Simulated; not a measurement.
# Ba2WNiO6, PBE +U: a self-consistent calculation at fixed positions

Program: an electronic-structure code (development build), plane waves with its own PAW datasets. The cell is strained, with displaced atoms. It was generated, and needn't be a real material.

## Input

Lengths are in Å, energies in eV and positions fractional. Keys for the starting density, mixing and convergence are left out.

```yaml
crystal:
  lattice:
    - [-0.053714, 4.045048, 4.03556]
    - [4.027948, -0.014402, 3.996248]
    - [4.060234, 4.038022, -0.046688]
  atoms:
    - { symbol: Ba, position: [0.243138, 0.254956, 0.244812] }
    - { symbol: Ba, position: [0.73374, 0.761826, 0.746717] }
    - { symbol: W, position: [0.998887, 0.00897, 0.003168], spin: 1.0 }
    - { symbol: Ni, position: [0.489741, 0.503073, 0.506562], spin: -2.0 }
    - { symbol: O, position: [0.755856, 0.235096, 0.251274] }
    - { symbol: O, position: [0.227294, 0.731131, 0.265841] }
    - { symbol: O, position: [0.240948, 0.747529, 0.780102] }
    - { symbol: O, position: [0.765679, 0.248874, 0.745384] }
    - { symbol: O, position: [0.23951, 0.247934, 0.741571] }
    - { symbol: O, position: [0.720507, 0.760758, 0.255179] }
kpoints:
  mp_grid: { grid: [4, 4, 4], shift: [0.0, 0.0, 0.0] }
magnetization:
  spin_polarized: true
scf:
  occupations: { method: tetrahedron }
hamiltonian:
  pseudopotentials: { kind: paw }
  xc: pbe
  hubbard:
    projectors: all-electron-ortho-atomic
    sites: [{ species: Ni, l: d, u_eff: 1.14 }]
basis:
  ecutwfc: 420
```

## Result

- Free energy: -31535.5399 eV per cell, -3153.5540 eV per atom (its zero depends on the PAW datasets)
- Valence electrons: 88
- k-points at the start of the run: 36
- Spin: collinear
- Total spin moment of the cell: about -2.0 μB

Electrons near each atom are the smooth valence density's integral over a sphere (radii in Å: Ba 1.40, W 1.40, Ni 1.38, O 0.95). The spheres may overlap, only waves up to 11 Å⁻¹ are summed, and the values aren't ionic charges. The spin moments are the program's own, from other spheres that don't overlap.

| Atom | Electrons | Spin moment, μB |
|---|---|---|
| Ba 1 | 7.42 | 0.00 |
| Ba 2 | 7.41 | 0.00 |
| W 3 | 12.99 | -0.03 |
| Ni 4 | 17.65 | -1.59 |
| O 5 | 5.72 | -0.05 |
| O 6 | 5.70 | -0.05 |
| O 7 | 5.70 | -0.06 |
| O 8 | 5.70 | -0.05 |
| O 9 | 5.72 | -0.04 |
| O 10 | 5.67 | -0.06 |

Eigenvalues of the Hubbard occupation matrices (spin up; spin down):

- Ni 4 3d: 0.19 0.22 0.98 0.98 0.98; 0.99 0.99 0.99 0.99 0.99

Long-wave Fourier components of the smooth valence density, as its integral over the cell times exp(-iG·r), in electrons:

| h k l | d, Å | Re | Im |
|---|---|---|---|
| 1 0 0 | 4.718 | -4.64 | -0.97 |
| 0 0 1 | 4.707 | -5.58 | 0.34 |
| 0 1 0 | 4.658 | -4.99 | -0.23 |
| 1 1 1 | 4.636 | -3.16 | -0.61 |
| 0 1 1 | 4.070 | 24.1 | -0.78 |
| 1 0 1 | 4.049 | 23.9 | -0.20 |
| 1 1 0 | 4.039 | 23.8 | 0.52 |
| 1 0 -1 | 2.898 | 17.6 | 0.40 |
| 1 -1 0 | 2.878 | 17.3 | 4.42 |
| 1 1 2 | 2.863 | 17.5 | 1.42 |
| 0 1 -1 | 2.862 | 17.3 | 0.34 |
| 2 1 1 | 2.857 | 17.8 | -1.64 |
| 1 2 1 | 2.837 | 17.1 | -1.01 |
| 1 -1 -1 | 2.469 | -7.73 | -1.25 |

This state isn't known to be the ground state.
